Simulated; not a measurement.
# Pb2Li2, HSE06: a self-consistent calculation at fixed positions

Program: an electronic-structure code (development build), plane waves with its own PAW datasets. The cell is strained, with displaced atoms. It was generated, and needn't be a real material.

## Input

Lengths are in Å, energies in eV and positions fractional. Keys for the starting density, mixing and convergence are left out.

```yaml
crystal:
  lattice:
    - [3.550299, -0.018254, -3.532693]
    - [0.000713, 3.594072, 0.018967]
    - [3.555049, 0.01968, 3.537443]
  atoms:
    - { symbol: Pb, position: [0.998041, 0.981535, 0.984426] }
    - { symbol: Pb, position: [0.492419, 0.006296, 0.497205] }
    - { symbol: Li, position: [0.012146, 0.50683, 0.494367] }
    - { symbol: Li, position: [0.511262, 0.523504, 0.997812] }
kpoints:
  mp_grid: { grid: [2, 3, 2], shift: [0, 0, 0] }
magnetization:
  spin_polarized: false
scf:
  occupations: { method: fermi_dirac, width: 0.017 }
hamiltonian:
  pseudopotentials: { kind: paw }
  xc: hse06
basis:
  ecutwfc: 420
```

## Result

The hybrid ran on the mesh above. Its free energy and density were then corrected to a 4×5×4 mesh, by adding the change that a PBE run showed between the two meshes.

- Free energy: -24230.5725 eV per cell, -6057.6431 eV per atom (its zero depends on the PAW datasets)
- Valence electrons: 34
- k-points at the start of the run: 8
- Spin: not polarised

Electrons near each atom are the smooth valence density's integral over a sphere (radii in Å: Pb 1.40, Li 1.40). The spheres may overlap, only waves up to 11 Å⁻¹ are summed, and the values aren't ionic charges.

| Atom | Electrons |
|---|---|
| Pb 1 | 12.02 |
| Pb 2 | 12.02 |
| Li 3 | 2.60 |
| Li 4 | 2.59 |

Long-wave Fourier components of the smooth valence density, as its integral over the cell times exp(-iG·r), in electrons:

| h k l | d, Å | Re | Im |
|---|---|---|---|
| 0 0 1 | 5.015 | -0.05 | 0.83 |
| 1 0 0 | 5.008 | 0.01 | -0.39 |
| 0 1 0 | 3.594 | 13.7 | 1.07 |
| 1 0 1 | 3.553 | 13.4 | 1.73 |
| 1 0 -1 | 3.535 | 13.4 | -0.09 |
| 0 1 1 | 2.932 | -0.15 | 1.95 |
| 1 -1 0 | 2.930 | -0.02 | -1.18 |
| 0 1 -1 | 2.910 | 0.02 | 0.70 |
| 1 1 0 | 2.910 | -0.09 | 0.70 |
| 1 -1 -1 | 2.534 | 15.4 | -0.81 |
| 1 1 1 | 2.527 | 15.3 | 1.04 |
| 1 -1 1 | 2.526 | 15.4 | 0.75 |
| 0 0 2 | 2.507 | 15.1 | 1.53 |
| 1 1 -1 | 2.507 | 15.2 | -0.51 |

This state isn't known to be the ground state.
